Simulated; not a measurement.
# Bi2Cr2F6, a composed functional: a self-consistent calculation at fixed positions

Program: an electronic-structure code (development build), plane waves with its own PAW datasets. The cell is a known structure type with other elements put in, at an estimated volume, with no exact symmetry. It was generated, and needn't be a real material.

## Input

Lengths are in Å, energies in eV and positions fractional. Keys for the starting density, mixing and convergence are left out.

```yaml
crystal:
  lattice:
    - [5.81731251, 0.0, 0.0]
    - [-5.196e-05, 3.44176782, -4.75700243]
    - [-2.90855234, 1.6593984, 4.75700243]
  atoms:
    - { symbol: Bi, position: [0.0863, 0.54186, 0.73753] }
    - { symbol: Bi, position: [0.5868, 0.0422, 0.7379] }
    - { symbol: Cr, position: [0.3075, 0.2047, 0.1768] }
    - { symbol: Cr, position: [0.8055, 0.7033, 0.179] }
    - { symbol: F, position: [0.016, 0.408, 0.206] }
    - { symbol: F, position: [0.464, 0.393, 0.041] }
    - { symbol: F, position: [0.529, 0.903, 0.064] }
    - { symbol: F, position: [0.633, 0.4, 0.663] }
    - { symbol: F, position: [0.984, 0.888, 0.652] }
    - { symbol: F, position: [0.116, 0.885, 0.204] }
kpoints:
  mp_grid: { grid: [4, 4, 4], shift: [0.0, 0.0, 0.0] }
magnetization:
  spin_polarized: false
scf:
  occupations: { method: fermi_dirac, width: 0.0391 }
  lower_state_search: "off"
hamiltonian:
  pseudopotentials: { kind: paw }
  xc:
    exchange: { pbe: { weight: 1.0, kappa: 0.796, mu: 0.1192 } }
    correlation: pbesol
basis:
  ecutwfc: 420
```

## Result

- Free energy: -35955.2956 eV per cell, -3595.5296 eV per atom (its zero depends on the PAW datasets)
- Energy extrapolated to zero smearing: -35955.2392 eV per cell
- Valence electrons: 100
- k-points at the start of the run: 36
- Spin: not polarised

Electrons near each atom are the smooth valence density's integral over a sphere (radii in Å: Bi 1.40, Cr 1.40, F 0.96). The spheres may overlap, only waves up to 11 Å⁻¹ are summed, and the values aren't ionic charges.

| Atom | Electrons |
|---|---|
| Bi 1 | 12.65 |
| Bi 2 | 12.65 |
| Cr 3 | 13.21 |
| Cr 4 | 13.45 |
| F 5 | 6.69 |
| F 6 | 6.69 |
| F 7 | 6.69 |
| F 8 | 6.69 |
| F 9 | 6.70 |
| F 10 | 6.69 |

Long-wave Fourier components of the smooth valence density, as its integral over the cell times exp(-iG·r), in electrons:

| h k l | d, Å | Re | Im |
|---|---|---|---|
| 0 1 0 | 4.816 | -0.68 | 0.72 |
| 1 0 0 | 4.757 | 0.55 | 0.29 |
| 1 0 -1 | 4.757 | -1.16 | 0.34 |
| 0 1 -1 | 4.757 | -1.20 | -0.26 |
| 0 0 1 | 4.133 | 16.2 | -4.90 |
| 1 -1 0 | 4.132 | 0.85 | -17.6 |
| 1 1 -1 | 4.132 | 3.19 | -15.6 |
| 1 1 0 | 2.936 | -21.0 | 14.5 |
| 1 -1 -1 | 2.936 | 13.1 | 20.2 |
| 0 2 -1 | 2.936 | -8.56 | -22.5 |
| 1 -1 1 | 2.909 | -3.09 | -20.1 |
| 1 1 -2 | 2.909 | 12.7 | -17.5 |
| 2 0 -1 | 2.909 | -20.1 | -7.46 |
| 0 1 1 | 2.507 | 0.61 | -1.02 |

This state isn't known to be the ground state.
